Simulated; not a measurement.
# Cd2Ti2O6, r2SCAN +U: a self-consistent calculation at fixed positions

Program: an electronic-structure code (development build), plane waves with its own PAW datasets. The cell matches entry 1010902 of the Crystallography Open Database, at 1.040 times its volume per atom.

## Input

Lengths are in Å, energies in eV and positions fractional. Keys for the starting density, mixing and convergence are left out.

```yaml
crystal:
  lattice:
    - [7.59928981, 0.0, 0.0]
    - [0.0, 3.7996449, 0.0]
    - [0.0, 0.0, 3.7996449]
  atoms:
    - { symbol: Cd, position: [0.0, 0.0, 0.0] }
    - { symbol: Cd, position: [0.5, 0.0, 0.0] }
    - { symbol: Ti, position: [0.25, 0.5, 0.5], spin: 1.0 }
    - { symbol: Ti, position: [0.75, 0.5, 0.5], spin: -1.0 }
    - { symbol: O, position: [0.0, 0.0, 0.5] }
    - { symbol: O, position: [0.5, 0.0, 0.5] }
    - { symbol: O, position: [0.25, 0.0, 0.0] }
    - { symbol: O, position: [0.75, 0.0, 0.0] }
    - { symbol: O, position: [0.0, 0.5, 0.0] }
    - { symbol: O, position: [0.5, 0.5, 0.0] }
kpoints:
  mp_grid: { grid: [3, 5, 5], shift: [0.5, 0.5, 0.5] }
magnetization:
  spin_polarized: true
scf:
  occupations: { method: methfessel_paxton, width: 0.0278 }
hamiltonian:
  pseudopotentials: { kind: paw }
  xc: r2scan
  hubbard:
    projectors: all-electron-ortho-atomic
    sites:
      - { species: Ti, l: d, u_eff: 4.44 }
      - { species: O, l: p, u_eff: 3.35 }
basis:
  ecutwfc: 500
```

## Result

- Free energy: -24934.5353 eV per cell, -2493.4535 eV per atom (its zero depends on the PAW datasets)
- Energy extrapolated to zero smearing: -24934.5353 eV per cell
- Valence electrons: 100
- k-points at the start of the run: 12
- Spin: collinear
- Total spin moment of the cell: about 0.1 μB

Electrons near each atom are the smooth valence density's integral over a sphere (radii in Å: Cd 1.40, Ti 1.40, O 0.95). The spheres may overlap, only waves up to 11 Å⁻¹ are summed, and the values aren't ionic charges. The spin moments are the program's own, from other spheres that don't overlap.

| Atom | Electrons | Spin moment, μB |
|---|---|---|
| Cd 1 | 20.47 | 0.01 |
| Cd 2 | 20.47 | 0.01 |
| Ti 3 | 10.26 | 1.73 |
| Ti 4 | 10.26 | -1.73 |
| O 5 | 5.84 | 0.00 |
| O 6 | 5.84 | 0.00 |
| O 7 | 5.83 | 0.04 |
| O 8 | 5.83 | 0.02 |
| O 9 | 5.84 | 0.00 |
| O 10 | 5.84 | 0.00 |

Long-wave Fourier components of the smooth valence density, as the integral over the cell of the density times exp(-iG·r), in electrons:

| h k l | d, Å | Re | Im |
|---|---|---|---|
| 2 0 0 | 3.800 | 23.7 | 0.00 |
| 0 0 1 | 3.800 | 23.6 | 0.00 |
| 0 1 0 | 3.800 | 23.6 | 0.00 |
| 2 0 1 | 2.687 | 29.4 | 0.00 |
| 2 0 -1 | 2.687 | 29.4 | 0.00 |
| 2 1 0 | 2.687 | 29.4 | 0.00 |
| 2 -1 0 | 2.687 | 29.4 | 0.00 |
| 0 1 1 | 2.687 | 29.4 | 0.00 |
| 0 1 -1 | 2.687 | 29.4 | 0.00 |
| 2 1 1 | 2.194 | -11.1 | 0.00 |
| 2 1 -1 | 2.194 | -11.1 | 0.00 |
| 2 -1 1 | 2.194 | -11.1 | 0.00 |
| 2 -1 -1 | 2.194 | -11.1 | 0.00 |
| 4 0 0 | 1.900 | 43.9 | 0.00 |

This state isn't known to be the ground state.
